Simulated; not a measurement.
# Sc4H8, PBE: a self-consistent calculation at fixed positions

Program: an electronic-structure code (development build), plane waves with its own PAW datasets. The cell is a slab in vacuum. It was generated, and needn't be a real material.

## Input

Lengths are in Å, energies in eV and positions fractional. Keys for the starting density, mixing and convergence are left out.

```yaml
crystal:
  lattice:
    - [3.398283, 0.0, 0.0]
    - [1.648249, 2.942799, 0.0]
    - [0.0, 0.0, 27.38837799]
  atoms:
    - { symbol: Sc, position: [0.29141, 0.332479, 0.38768211] }
    - { symbol: Sc, position: [0.628844, 0.645887, 0.48377935] }
    - { symbol: Sc, position: [0.00507, 0.961014, 0.5844608] }
    - { symbol: Sc, position: [0.29092, 0.378011, 0.68964938] }
    - { symbol: H, position: [0.31039, 0.240644, 0.31035062] }
    - { symbol: H, position: [0.671438, 0.59493, 0.41305212] }
    - { symbol: H, position: [0.919777, 0.023461, 0.5084301] }
    - { symbol: H, position: [0.284813, 0.346524, 0.61280064] }
    - { symbol: H, position: [0.972639, 0.945029, 0.35904364] }
    - { symbol: H, position: [0.260811, 0.356841, 0.46102739] }
    - { symbol: H, position: [0.661562, 0.690169, 0.56290037] }
    - { symbol: H, position: [0.987957, 0.037813, 0.66154156] }
kpoints:
  mp_grid: { grid: [6, 6, 1], shift: [0.5, 0.0, 0.0] }
magnetization:
  spin_polarized: false
scf:
  occupations: { method: fermi_dirac, width: 0.0512 }
  lower_state_search: "off"
hamiltonian:
  pseudopotentials: { kind: paw }
  xc: pbe
efield:
  axis: 3
  dipole_correction: true
  amplitude: 0.184
basis:
  ecutwfc: 420
```

## Result

- Free energy: -8673.8663 eV per cell, -722.8222 eV per atom (its zero depends on the PAW datasets)
- Energy extrapolated to zero smearing: -8673.8456 eV per cell
- Valence electrons: 52
- k-points at the start of the run: 18
- Spin: not polarised

Electrons near each atom are the smooth valence density's integral over a sphere (radii in Å: Sc 1.40, H 0.66). The spheres may overlap, only waves up to 11 Å⁻¹ are summed, and the values aren't ionic charges.

| Atom | Electrons |
|---|---|
| Sc 1 | 9.60 |
| Sc 2 | 9.70 |
| Sc 3 | 9.64 |
| Sc 4 | 9.43 |
| H 5 | 0.53 |
| H 6 | 0.73 |
| H 7 | 0.71 |
| H 8 | 0.69 |
| H 9 | 0.65 |
| H 10 | 0.72 |
| H 11 | 0.71 |
| H 12 | 0.69 |

Long-wave Fourier components of the smooth valence density, as its integral over the cell times exp(-iG·r), in electrons:

| h k l | d, Å | Re | Im |
|---|---|---|---|
| 0 0 1 | 27.388 | -38.6 | 6.90 |
| 0 0 2 | 13.694 | 11.3 | -3.64 |
| 0 0 3 | 9.130 | 6.25 | -5.42 |
| 0 0 4 | 6.847 | -6.19 | 7.75 |
| 0 0 5 | 5.478 | -0.22 | 0.00 |
| 0 0 6 | 4.565 | 1.09 | -7.65 |
| 0 0 7 | 3.913 | 2.02 | 4.58 |
| 0 0 8 | 3.424 | -0.24 | 7.59 |
| 0 0 9 | 3.043 | -8.25 | -17.6 |
| 1 0 0 | 2.965 | -0.32 | -7.89 |
| 1 0 1 | 2.948 | 2.08 | 5.75 |
| 1 0 -1 | 2.948 | -1.84 | -0.99 |
| 0 1 0 | 2.943 | -4.81 | -3.92 |
| 0 1 1 | 2.926 | 2.58 | 1.17 |

This state isn't known to be the ground state.
